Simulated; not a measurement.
# Y2In2S4O2, r2SCAN: a self-consistent calculation at fixed positions

Program: an electronic-structure code (development build), plane waves with its own PAW datasets. The cell is a known structure type with other elements put in, at an estimated volume. It was generated, and needn't be a real material.

## Input

Lengths are in Å, energies in eV and positions fractional. Keys for the starting density, mixing and convergence are left out.

```yaml
crystal:
  lattice:
    - [4.00216, 0.0, 0.0]
    - [0.0, 4.008786, 0.0]
    - [0.0, 0.0, 12.731277]
  atoms:
    - { symbol: "Y", position: [0.25, 0.25, 0.09592] }
    - { symbol: "Y", position: [0.75, 0.75, 0.90408] }
    - { symbol: In, position: [0.25, 0.25, 0.60866] }
    - { symbol: In, position: [0.75, 0.75, 0.39134] }
    - { symbol: S, position: [0.25, 0.25, 0.4122] }
    - { symbol: S, position: [0.75, 0.75, 0.5878] }
    - { symbol: S, position: [0.25, 0.25, 0.7943] }
    - { symbol: S, position: [0.75, 0.75, 0.2057] }
    - { symbol: O, position: [0.75, 0.25, 0.0] }
    - { symbol: O, position: [0.25, 0.75, 0.0] }
kpoints:
  mp_grid: { grid: [5, 5, 2], shift: [0.5, 0.5, 0.0] }
magnetization:
  spin_polarized: false
scf:
  occupations: { method: fermi_dirac, width: 0.1216 }
  lower_state_search: "off"
hamiltonian:
  pseudopotentials: { kind: paw }
  xc: r2scan
basis:
  ecutwfc: 500
```

## Result

- Free energy: -23718.6616 eV per cell, -2371.8662 eV per atom (its zero depends on the PAW datasets)
- Energy extrapolated to zero smearing: -23718.6614 eV per cell
- Valence electrons: 84
- k-points at the start of the run: 18
- Spin: not polarised

Electrons near each atom are the smooth valence density's integral over a sphere (radii in Å: Y 1.40, In 1.40, S 1.32, O 0.95). The spheres may overlap, only waves up to 11 Å⁻¹ are summed, and the values aren't ionic charges.

| Atom | Electrons |
|---|---|
| Y 1 | 8.73 |
| Y 2 | 8.73 |
| In 3 | 11.39 |
| In 4 | 11.39 |
| S 5 | 5.34 |
| S 6 | 5.34 |
| S 7 | 5.35 |
| S 8 | 5.35 |
| O 9 | 5.71 |
| O 10 | 5.71 |

Long-wave Fourier components of the smooth valence density, as its integral over the cell times exp(-iG·r), in electrons:

| h k l | d, Å | Re | Im |
|---|---|---|---|
| 0 0 1 | 12.731 | 3.09 | 0.00 |
| 0 0 2 | 6.366 | 18.3 | 0.00 |
| 0 0 3 | 4.244 | 10.8 | 0.00 |
| 0 1 1 | 3.824 | 7.22 | 0.00 |
| 0 1 -1 | 3.824 | -7.22 | 0.00 |
| 1 0 1 | 3.818 | 7.22 | 0.00 |
| 1 0 -1 | 3.818 | -7.22 | 0.00 |
| 0 1 2 | 3.392 | -18.1 | 0.00 |
| 0 1 -2 | 3.392 | 18.1 | 0.00 |
| 1 0 2 | 3.388 | -18.1 | 0.00 |
| 1 0 -2 | 3.388 | 18.1 | 0.00 |
| 0 0 4 | 3.183 | -13.7 | 0.00 |
| 0 1 3 | 2.914 | -5.41 | 0.00 |
| 0 1 -3 | 2.914 | 5.41 | 0.00 |

This state isn't known to be the ground state.
